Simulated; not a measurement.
# NiF6Pt, PBE: a self-consistent calculation at fixed positions

Program: an electronic-structure code (development build), plane waves with its own PAW datasets. The cell is strained, with displaced atoms. It was generated, and needn't be a real material.

## Input

Lengths are in Å, energies in eV and positions fractional. Keys for the starting density, mixing and convergence are left out.

```yaml
crystal:
  lattice:
    - [4.900283, -0.125313, 0.026052]
    - [-2.558666, 4.23344, -0.002629]
    - [-2.46222, 1.464023, 4.582538]
  atoms:
    - { symbol: Ni, position: [0.508048, 0.565793, 0.480178] }
    - { symbol: F, position: [0.226786, 0.093479, 0.744755] }
    - { symbol: F, position: [0.893717, 0.420174, 0.686715] }
    - { symbol: F, position: [0.606739, 0.729775, 0.770804] }
    - { symbol: F, position: [0.774964, 0.852677, 0.25206] }
    - { symbol: F, position: [0.136413, 0.604398, 0.263609] }
    - { symbol: F, position: [0.373168, 0.227151, 0.259694] }
    - { symbol: Pt, position: [0.000676, 0.962995, 0.998693] }
kpoints:
  mp_grid: { grid: [5, 5, 4], shift: [0.0, 0.0, 0.0] }
magnetization:
  spin_polarized: false
scf:
  occupations: { method: fermi_dirac }
  lower_state_search: "off"
hamiltonian:
  pseudopotentials: { kind: paw }
  xc: pbe
basis:
  ecutwfc: 420
```

## Result

- Free energy: -23205.0362 eV per cell, -2900.6295 eV per atom (its zero depends on the PAW datasets)
- Energy extrapolated to zero smearing: -23204.9195 eV per cell
- Valence electrons: 78
- k-points at the start of the run: 51
- Spin: not polarised

Electrons near each atom are the smooth valence density's integral over a sphere (radii in Å: Ni 1.38, F 0.96, Pt 1.40). The spheres may overlap, only waves up to 11 Å⁻¹ are summed, and the values aren't ionic charges.

| Atom | Electrons |
|---|---|
| Ni 1 | 18.67 |
| F 2 | 6.79 |
| F 3 | 6.62 |
| F 4 | 6.83 |
| F 5 | 6.87 |
| F 6 | 6.82 |
| F 7 | 6.71 |
| Pt 8 | 17.96 |

Long-wave Fourier components of the smooth valence density, as its integral over the cell times exp(-iG·r), in electrons:

| h k l | d, Å | Re | Im |
|---|---|---|---|
| 0 0 1 | 4.592 | -4.32 | -2.28 |
| 1 -1 -1 | 4.114 | 0.69 | -5.10 |
| 0 1 0 | 3.982 | -2.37 | 11.1 |
| 1 0 0 | 3.968 | -0.36 | -0.72 |
| 1 -1 0 | 3.670 | 30.8 | 0.23 |
| 0 1 1 | 3.574 | 30.0 | 0.37 |
| 1 0 -1 | 3.523 | 27.5 | -2.80 |
| 1 -1 -2 | 2.684 | 17.3 | -3.32 |
| 1 0 1 | 2.660 | 16.5 | 0.74 |
| 0 1 -1 | 2.648 | 19.5 | -2.41 |
| 1 -2 -1 | 2.471 | 6.28 | 4.39 |
| 2 -1 -1 | 2.448 | 4.82 | 3.22 |
| 1 1 0 | 2.364 | 5.17 | -5.16 |
| 1 -1 1 | 2.330 | 0.21 | -6.65 |

This state isn't known to be the ground state.
